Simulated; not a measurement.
# Cs3AlF6, r2SCAN with spin-orbit coupling: a self-consistent calculation at fixed positions

Program: an electronic-structure code (development build), plane waves with its own PAW datasets. The cell is strained, with displaced atoms. It was generated, and needn't be a real material.

## Input

Lengths are in Å, energies in eV and positions fractional. Keys for the starting density, mixing and convergence are left out.

```yaml
crystal:
  lattice:
    - [0.014935, 4.513211, 4.450601]
    - [4.532328, 0.02115, 4.444386]
    - [4.620282, 4.59495, -0.066804]
  atoms:
    - { symbol: Cs, position: [0.233828, 0.270673, 0.233106] }
    - { symbol: Cs, position: [0.757675, 0.740565, 0.755728] }
    - { symbol: Cs, position: [0.003527, 0.00263, 0.988223] }
    - { symbol: Al, position: [0.510236, 0.477517, 0.50375] }
    - { symbol: F, position: [0.285271, 0.70359, 0.314441] }
    - { symbol: F, position: [0.304596, 0.682581, 0.68162] }
    - { symbol: F, position: [0.64827, 0.32345, 0.712597] }
    - { symbol: F, position: [0.695959, 0.286954, 0.331763] }
    - { symbol: F, position: [0.308377, 0.299638, 0.714103] }
    - { symbol: F, position: [0.704506, 0.689374, 0.297939] }
kpoints:
  mp_grid: { grid: [4, 4, 4], shift: [0.5, 0.0, 0.5] }
magnetization:
  noncollinear: true
  spin_orbit: true
scf:
  occupations: { method: cold, width: 0.0561 }
hamiltonian:
  pseudopotentials: { kind: paw_fr }
  xc: r2scan
basis:
  ecutwfc: 500
```

## Result

- Free energy: -22433.2095 eV per cell, -2243.3209 eV per atom (its zero depends on the PAW datasets)
- Energy extrapolated to zero smearing: -22433.2095 eV per cell
- Valence electrons: 72
- k-points at the start of the run: 32
- Spin: spinor wavefunctions, with every site's spin moment under 0.01 μB

Electrons near each atom are the smooth valence density's integral over a sphere (radii in Å: Cs 1.40, Al 1.40, F 0.96). The spheres may overlap, only waves up to 11 Å⁻¹ are summed, and the values aren't ionic charges.

| Atom | Electrons |
|---|---|
| Cs 1 | 6.69 |
| Cs 2 | 6.69 |
| Cs 3 | 6.74 |
| Al 4 | 6.49 |
| F 5 | 6.77 |
| F 6 | 6.82 |
| F 7 | 6.88 |
| F 8 | 6.84 |
| F 9 | 6.84 |
| F 10 | 6.79 |

Long-wave Fourier components of the smooth valence density, as its integral over the cell times exp(-iG·r), in electrons:

| h k l | d, Å | Re | Im |
|---|---|---|---|
| 0 0 1 | 5.322 | -8.26 | 1.28 |
| 1 1 1 | 5.218 | -12.1 | -0.11 |
| 1 0 0 | 5.197 | -8.67 | -1.04 |
| 0 1 0 | 5.188 | -10.2 | -0.35 |
| 0 1 1 | 4.567 | 12.5 | -2.27 |
| 1 0 1 | 4.542 | 12.3 | -3.21 |
| 1 1 0 | 4.480 | 11.5 | 2.83 |
| 1 1 2 | 3.257 | 6.52 | 0.20 |
| 1 0 -1 | 3.224 | 4.27 | 2.65 |
| 0 1 -1 | 3.211 | 3.63 | 0.21 |
| 1 -1 0 | 3.185 | 5.31 | -2.01 |
| 1 2 1 | 3.173 | 5.57 | -1.55 |
| 2 1 1 | 3.169 | 5.60 | -0.28 |
| 0 1 2 | 2.781 | 7.62 | 1.22 |

This state isn't known to be the ground state.
